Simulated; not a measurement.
# Cr2F8Sr2, r2SCAN: a self-consistent calculation at fixed positions

Program: an electronic-structure code (development build), plane waves with its own PAW datasets. The cell is a slab in vacuum. It was generated, and needn't be a real material.

## Input

Lengths are in Å, energies in eV and positions fractional. Keys for the starting density, mixing and convergence are left out.

```yaml
crystal:
  lattice:
    - [5.740541, 0.0, 0.0]
    - [2.852131, -6.026443, 0.0]
    - [0.0, 0.0, 21.32664825]
  atoms:
    - { symbol: Cr, position: [0.387264, 0.264618, 0.53355538] }
    - { symbol: Cr, position: [0.010043, 0.076037, 0.40849134] }
    - { symbol: F, position: [0.609843, 0.1353, 0.60143761] }
    - { symbol: F, position: [0.280279, 0.792889, 0.3985624] }
    - { symbol: F, position: [0.287366, 0.994933, 0.509784] }
    - { symbol: F, position: [0.880294, 0.93995, 0.4806219] }
    - { symbol: F, position: [0.637611, 0.317229, 0.42420089] }
    - { symbol: F, position: [0.14869, 0.384728, 0.45001627] }
    - { symbol: F, position: [0.875007, 0.629449, 0.58350776] }
    - { symbol: F, position: [0.410673, 0.538361, 0.54551473] }
    - { symbol: Sr, position: [0.058002, 0.848755, 0.58703137] }
    - { symbol: Sr, position: [0.656141, 0.695053, 0.47305169] }
kpoints:
  mp_grid: { grid: [4, 3, 1], shift: [0.5, 0.0, 0.0] }
magnetization:
  spin_polarized: false
scf:
  occupations: { method: fermi_dirac }
  lower_state_search: "off"
hamiltonian:
  pseudopotentials: { kind: paw }
  xc: r2scan
efield:
  axis: 3
  dipole_correction: true
basis:
  ecutwfc: 500
```

## Result

- Free energy: -20359.9630 eV per cell, -1696.6636 eV per atom (its zero depends on the PAW datasets)
- Energy extrapolated to zero smearing: -20359.8936 eV per cell
- Valence electrons: 104
- k-points at the start of the run: 6
- Spin: not polarised

Electrons near each atom are the smooth valence density's integral over a sphere (radii in Å: Cr 1.40, F 0.96, Sr 1.40). The spheres may overlap, only waves up to 11 Å⁻¹ are summed, and the values aren't ionic charges.

| Atom | Electrons |
|---|---|
| Cr 1 | 13.32 |
| Cr 2 | 13.10 |
| F 3 | 6.75 |
| F 4 | 6.74 |
| F 5 | 6.74 |
| F 6 | 6.74 |
| F 7 | 6.68 |
| F 8 | 6.67 |
| F 9 | 6.74 |
| F 10 | 6.77 |
| Sr 11 | 8.13 |
| Sr 12 | 7.98 |

Long-wave Fourier components of the smooth valence density, as its integral over the cell times exp(-iG·r), in electrons:

| h k l | d, Å | Re | Im |
|---|---|---|---|
| 0 0 1 | 21.327 | -93.9 | -1.57 |
| 0 0 2 | 10.663 | 67.2 | 2.45 |
| 0 0 3 | 7.109 | -32.9 | -2.22 |
| 0 1 0 | 6.026 | 11.5 | -4.32 |
| 0 1 1 | 5.799 | -11.7 | 0.85 |
| 0 1 -1 | 5.799 | -7.01 | 7.79 |
| 0 0 4 | 5.332 | 1.98 | 0.83 |
| 0 1 2 | 5.247 | 8.18 | 1.77 |
| 0 1 -2 | 5.247 | -0.20 | -10.1 |
| 1 0 0 | 5.189 | 1.07 | -8.21 |
| 1 1 0 | 5.177 | 11.7 | 10.5 |
| 1 0 1 | 5.042 | -2.44 | 2.52 |
| 1 0 -1 | 5.042 | 3.17 | 13.5 |
| 1 1 1 | 5.031 | -20.6 | -19.3 |

This state isn't known to be the ground state.
